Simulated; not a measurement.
# Se8Re4, PBE: a self-consistent calculation at fixed positions

Program: an electronic-structure code (development build), plane waves with its own PAW datasets. The cell is a slab in vacuum. It was generated, and needn't be a real material.

## Input

Lengths are in Å, energies in eV and positions fractional. Keys for the starting density, mixing and convergence are left out.

```yaml
crystal:
  lattice:
    - [6.685369, 0.0, 0.0]
    - [-0.251916, -6.758936, 0.0]
    - [0.0, 0.0, 15.192821]
  atoms:
    - { symbol: Se, position: [0.158597, 0.117412, 0.139378] }
    - { symbol: Se, position: [0.427142, 0.67743, 0.12414] }
    - { symbol: Re, position: [0.228007, 0.465158, 0.066396] }
    - { symbol: Re, position: [0.424707, 0.349886, 0.198697] }
    - { symbol: Se, position: [0.941625, 0.998577, 0.306099] }
    - { symbol: Se, position: [0.120395, 0.562844, 0.286857] }
    - { symbol: Se, position: [0.661455, 0.464008, 0.291944] }
    - { symbol: Se, position: [0.4391, 0.056666, 0.308233] }
    - { symbol: Se, position: [0.954259, 0.644913, 0.119332] }
    - { symbol: Se, position: [0.651723, 0.211508, 0.119547] }
    - { symbol: Re, position: [0.98289, 0.310915, 0.215159] }
    - { symbol: Re, position: [0.658185, 0.495759, 0.057798] }
kpoints:
  mp_grid: { grid: [3, 3, 1], shift: [0.5, 0.0, 0.0] }
magnetization:
  spin_polarized: false
scf:
  occupations: { method: fermi_dirac, width: 0.011 }
  lower_state_search: "off"
hamiltonian:
  pseudopotentials: { kind: paw }
  xc: pbe
basis:
  ecutwfc: 420
```

## Result

- Free energy: -87214.2051 eV per cell, -7267.8504 eV per atom (its zero depends on the PAW datasets)
- Energy extrapolated to zero smearing: -87214.2023 eV per cell
- Valence electrons: 188
- k-points at the start of the run: 5
- Spin: not polarised

Electrons near each atom are the smooth valence density's integral over a sphere (radii in Å: Se 1.40, Re 1.40). The spheres may overlap, only waves up to 11 Å⁻¹ are summed, and the values aren't ionic charges.

| Atom | Electrons |
|---|---|
| Se 1 | 15.56 |
| Se 2 | 15.87 |
| Re 3 | 14.06 |
| Re 4 | 14.34 |
| Se 5 | 14.78 |
| Se 6 | 15.21 |
| Se 7 | 15.21 |
| Se 8 | 14.77 |
| Se 9 | 15.29 |
| Se 10 | 15.86 |
| Re 11 | 14.19 |
| Re 12 | 14.12 |

Long-wave Fourier components of the smooth valence density, as its integral over the cell times exp(-iG·r), in electrons:

| h k l | d, Å | Re | Im |
|---|---|---|---|
| 0 0 1 | 15.193 | 60.1 | -144 |
| 0 0 2 | 7.596 | -53.0 | -58.1 |
| 0 1 0 | 6.759 | -38.9 | -28.1 |
| 1 0 0 | 6.681 | -0.76 | -7.06 |
| 0 1 1 | 6.175 | -56.7 | 15.4 |
| 0 1 -1 | 6.175 | -6.43 | -27.9 |
| 1 0 1 | 6.116 | -12.7 | -8.07 |
| 1 0 -1 | 6.116 | 0.15 | -1.21 |
| 0 0 3 | 5.064 | -3.98 | -10.5 |
| 0 1 2 | 5.050 | -16.0 | 47.7 |
| 0 1 -2 | 5.050 | 2.98 | -10.3 |
| 1 0 2 | 5.017 | -18.6 | 8.90 |
| 1 0 -2 | 5.017 | -1.43 | -0.68 |
| 1 -1 0 | 4.842 | 2.01 | -13.3 |

This state isn't known to be the ground state.
